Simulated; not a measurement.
# FeAlF5, r2SCAN +U: a self-consistent calculation at fixed positions

Program: an electronic-structure code (development build), plane waves with its own PAW datasets. The cell is disordered. It was generated, and needn't be a real material.

## Input

Lengths are in Å, energies in eV and positions fractional. Keys for the starting density, mixing and convergence are left out.

```yaml
crystal:
  lattice:
    - [4.66866, -0.279453, -0.501049]
    - [0.459943, 4.709777, -0.89729]
    - [-0.032993, 0.372008, 4.010555]
  atoms:
    - { symbol: Fe, position: [0.049983, 0.014352, 0.952609] }
    - { symbol: Al, position: [0.632596, 0.564603, 0.751716] }
    - { symbol: F, position: [0.128779, 0.580057, 0.586502] }
    - { symbol: F, position: [0.568076, 0.084807, 0.158582] }
    - { symbol: F, position: [0.368396, 0.145513, 0.548958] }
    - { symbol: F, position: [0.350737, 0.630642, 0.219958] }
    - { symbol: F, position: [0.851674, 0.42152, 0.265372] }
kpoints:
  mp_grid: { grid: [4, 4, 5], shift: [0.5, 0.5, 0.5] }
magnetization:
  spin_polarized: false
scf:
  occupations: { method: fermi_dirac, width: 0.0127 }
  lower_state_search: "off"
hamiltonian:
  pseudopotentials: { kind: paw }
  xc: r2scan
  hubbard:
    projectors: all-electron-ortho-atomic
    sites: [{ species: Fe, l: d, u_eff: 3.55 }]
basis:
  ecutwfc: 500
```

## Result

- Free energy: -9063.6352 eV per cell, -1294.8050 eV per atom (its zero depends on the PAW datasets)
- Energy extrapolated to zero smearing: -9063.6352 eV per cell
- Valence electrons: 54
- k-points at the start of the run: 40
- Spin: not polarised

Electrons near each atom are the smooth valence density's integral over a sphere (radii in Å: Fe 1.40, Al 1.40, F 0.96). The spheres may overlap, only waves up to 11 Å⁻¹ are summed, and the values aren't ionic charges.

| Atom | Electrons |
|---|---|
| Fe 1 | 14.46 |
| Al 2 | 1.19 |
| F 3 | 6.63 |
| F 4 | 6.60 |
| F 5 | 6.63 |
| F 6 | 6.65 |
| F 7 | 6.67 |

Eigenvalues of the Hubbard occupation matrices (for one spin):

- Fe 1 3d: 0.06 0.09 0.98 0.99 1.00

Long-wave Fourier components of the smooth valence density, as its integral over the cell times exp(-iG·r), in electrons:

| h k l | d, Å | Re | Im |
|---|---|---|---|
| 0 1 0 | 4.789 | 6.13 | -4.32 |
| 1 0 0 | 4.665 | 6.13 | -10.1 |
| 0 0 1 | 3.983 | 5.04 | -7.81 |
| 1 1 0 | 3.421 | 5.40 | 0.74 |
| 1 -1 0 | 3.268 | -4.64 | -4.07 |
| 1 0 -1 | 3.217 | 0.80 | -4.12 |
| 0 1 -1 | 3.207 | 15.2 | -5.83 |
| 0 1 1 | 2.935 | 12.9 | 6.54 |
| 1 0 1 | 2.870 | 12.7 | 11.7 |
| 1 1 -1 | 2.809 | 17.6 | -4.60 |
| 1 -1 -1 | 2.550 | 6.56 | -8.18 |
| 1 -1 1 | 2.503 | 13.9 | 12.2 |
| 1 1 1 | 2.423 | 11.3 | -6.44 |
| 0 2 0 | 2.395 | 15.5 | -15.2 |

A later search on this cell and these settings reached a state 1.4 meV per atom lower, so the state above isn't the ground state.
